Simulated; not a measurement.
# Sn4S6, PBEsol: a self-consistent calculation at fixed positions

Program: an electronic-structure code (development build), plane waves with its own PAW datasets. The cell is a known structure type with other elements put in, at an estimated volume. It was generated, and needn't be a real material.

## Input

Lengths are in Å, energies in eV and positions fractional. Keys for the starting density, mixing and convergence are left out.

```yaml
crystal:
  lattice:
    - [0.0, 3.65513, 0.0]
    - [6.550817, -1.827565, 0.0]
    - [0.795133, 0.0, -9.088408]
  atoms:
    - { symbol: Sn, position: [0.205, 0.41, 0.855] }
    - { symbol: Sn, position: [0.795, 0.59, 0.145] }
    - { symbol: Sn, position: [0.615, 0.23, 0.555] }
    - { symbol: Sn, position: [0.385, 0.77, 0.445] }
    - { symbol: S, position: [0.032, 0.064, 0.718] }
    - { symbol: S, position: [0.968, 0.936, 0.282] }
    - { symbol: S, position: [0.78, 0.56, 0.663] }
    - { symbol: S, position: [0.22, 0.44, 0.337] }
    - { symbol: S, position: [0.375, 0.75, 0.966] }
    - { symbol: S, position: [0.625, 0.25, 0.034] }
kpoints:
  mp_grid: { grid: [5, 3, 2], shift: [0.0, 0.0, 0.0] }
magnetization:
  spin_polarized: false
scf:
  occupations: { method: gaussian, width: 0.0944 }
  lower_state_search: "off"
hamiltonian:
  pseudopotentials: { kind: paw }
  xc: pbesol
total_charge: -2
basis:
  ecutwfc: 420
```

## Result

- Free energy: -29093.2648 eV per cell, -2909.3265 eV per atom (its zero depends on the PAW datasets)
- Energy extrapolated to zero smearing: -29093.2511 eV per cell
- Valence electrons: 94
- k-points at the start of the run: 16
- Spin: not polarised

Electrons near each atom are the smooth valence density's integral over a sphere (radii in Å: Sn 1.40, S 1.32). The spheres may overlap, only waves up to 11 Å⁻¹ are summed, and the values aren't ionic charges.

| Atom | Electrons |
|---|---|
| Sn 1 | 12.41 |
| Sn 2 | 12.41 |
| Sn 3 | 12.42 |
| Sn 4 | 12.42 |
| S 5 | 5.39 |
| S 6 | 5.39 |
| S 7 | 5.46 |
| S 8 | 5.46 |
| S 9 | 5.39 |
| S 10 | 5.39 |

Long-wave Fourier components of the smooth valence density, as its integral over the cell times exp(-iG·r), in electrons:

| h k l | d, Å | Re | Im |
|---|---|---|---|
| 0 0 1 | 9.088 | -5.69 | 0.00 |
| 0 1 0 | 6.526 | -17.4 | 0.00 |
| 0 1 1 | 5.534 | 4.28 | 0.00 |
| 0 1 -1 | 5.095 | -27.2 | 0.00 |
| 0 0 2 | 4.544 | 7.20 | 0.00 |
| 0 1 2 | 3.892 | -1.01 | 0.00 |
| 0 1 -2 | 3.586 | 6.60 | 0.00 |
| 1 0 0 | 3.520 | -5.64 | 0.00 |
| 1 -1 0 | 3.520 | -5.63 | 0.00 |
| 1 0 1 | 3.308 | 15.8 | 0.00 |
| 1 -1 -1 | 3.308 | 15.9 | 0.00 |
| 0 2 0 | 3.263 | -6.90 | 0.00 |
| 1 0 -1 | 3.256 | 3.01 | 0.00 |
| 1 -1 1 | 3.256 | 3.01 | 0.00 |

This state isn't known to be the ground state.
